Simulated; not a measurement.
# ErO6Ba2, r2SCAN: a self-consistent calculation at fixed positions

Program: an electronic-structure code (development build), plane waves with its own PAW datasets. The cell is a crystal's, with a point defect. It was generated, and needn't be a real material.

## Input

Lengths are in Å, energies in eV and positions fractional. Keys for the starting density, mixing and convergence are left out.

```yaml
crystal:
  lattice:
    - [0.035882, 4.276117, 4.296254]
    - [4.261642, 0.051789, 4.280348]
    - [4.275245, 4.273814, 0.038186]
  atoms:
    - { symbol: Er, position: [0.515547, 0.490471, 0.492718] }
    - { symbol: O, position: [0.766349, 0.254568, 0.231809] }
    - { symbol: O, position: [0.229745, 0.775812, 0.232012] }
    - { symbol: O, position: [0.228194, 0.772115, 0.768325] }
    - { symbol: O, position: [0.742953, 0.250223, 0.775504] }
    - { symbol: O, position: [0.23097, 0.224305, 0.767484] }
    - { symbol: O, position: [0.765259, 0.769626, 0.246532] }
    - { symbol: Ba, position: [0.257482, 0.276826, 0.223356] }
    - { symbol: Ba, position: [0.78044, 0.714861, 0.755568] }
kpoints:
  mp_grid: { grid: [4, 4, 4], shift: [0.0, 0.5, 0.0] }
magnetization:
  spin_polarized: false
scf:
  occupations: { method: gaussian, width: 0.027 }
  lower_state_search: standard
hamiltonian:
  pseudopotentials: { kind: paw }
  xc: r2scan
total_charge: -1
basis:
  ecutwfc: 500
```

## Result

- Free energy: -27428.4094 eV per cell, -3047.6010 eV per atom (its zero depends on the PAW datasets)
- Energy extrapolated to zero smearing: -27428.4074 eV per cell
- Valence electrons: 79
- k-points at the start of the run: 32
- Spin: not polarised

Electrons near each atom are the smooth valence density's integral over a sphere (radii in Å: Er 1.40, O 0.95, Ba 1.40). The spheres may overlap, only waves up to 11 Å⁻¹ are summed, and the values aren't ionic charges.

| Atom | Electrons |
|---|---|
| Er 1 | 20.26 |
| O 2 | 5.53 |
| O 3 | 5.44 |
| O 4 | 5.43 |
| O 5 | 5.50 |
| O 6 | 5.44 |
| O 7 | 5.47 |
| Ba 8 | 7.36 |
| Ba 9 | 7.37 |

Long-wave Fourier components of the smooth valence density, as its integral over the cell times exp(-iG·r), in electrons:

| h k l | d, Å | Re | Im |
|---|---|---|---|
| 1 1 1 | 4.963 | -14.3 | -0.23 |
| 1 0 0 | 4.908 | -14.2 | 1.77 |
| 0 0 1 | 4.904 | -13.4 | -0.81 |
| 0 1 0 | 4.883 | -17.5 | -1.26 |
| 1 1 0 | 4.269 | 17.2 | -0.61 |
| 0 1 1 | 4.250 | 16.9 | 0.30 |
| 1 0 1 | 4.249 | 17.1 | -1.13 |
| 2 1 1 | 3.031 | 12.8 | -3.34 |
| 1 1 2 | 3.022 | 12.7 | 1.53 |
| 1 2 1 | 3.020 | 12.8 | 1.37 |
| 1 0 -1 | 3.004 | 12.3 | -2.99 |
| 0 1 -1 | 2.993 | 12.3 | -0.85 |
| 1 -1 0 | 2.987 | 12.1 | -5.65 |
| 2 2 1 | 2.587 | -16.7 | 0.41 |

This state isn't known to be the ground state.
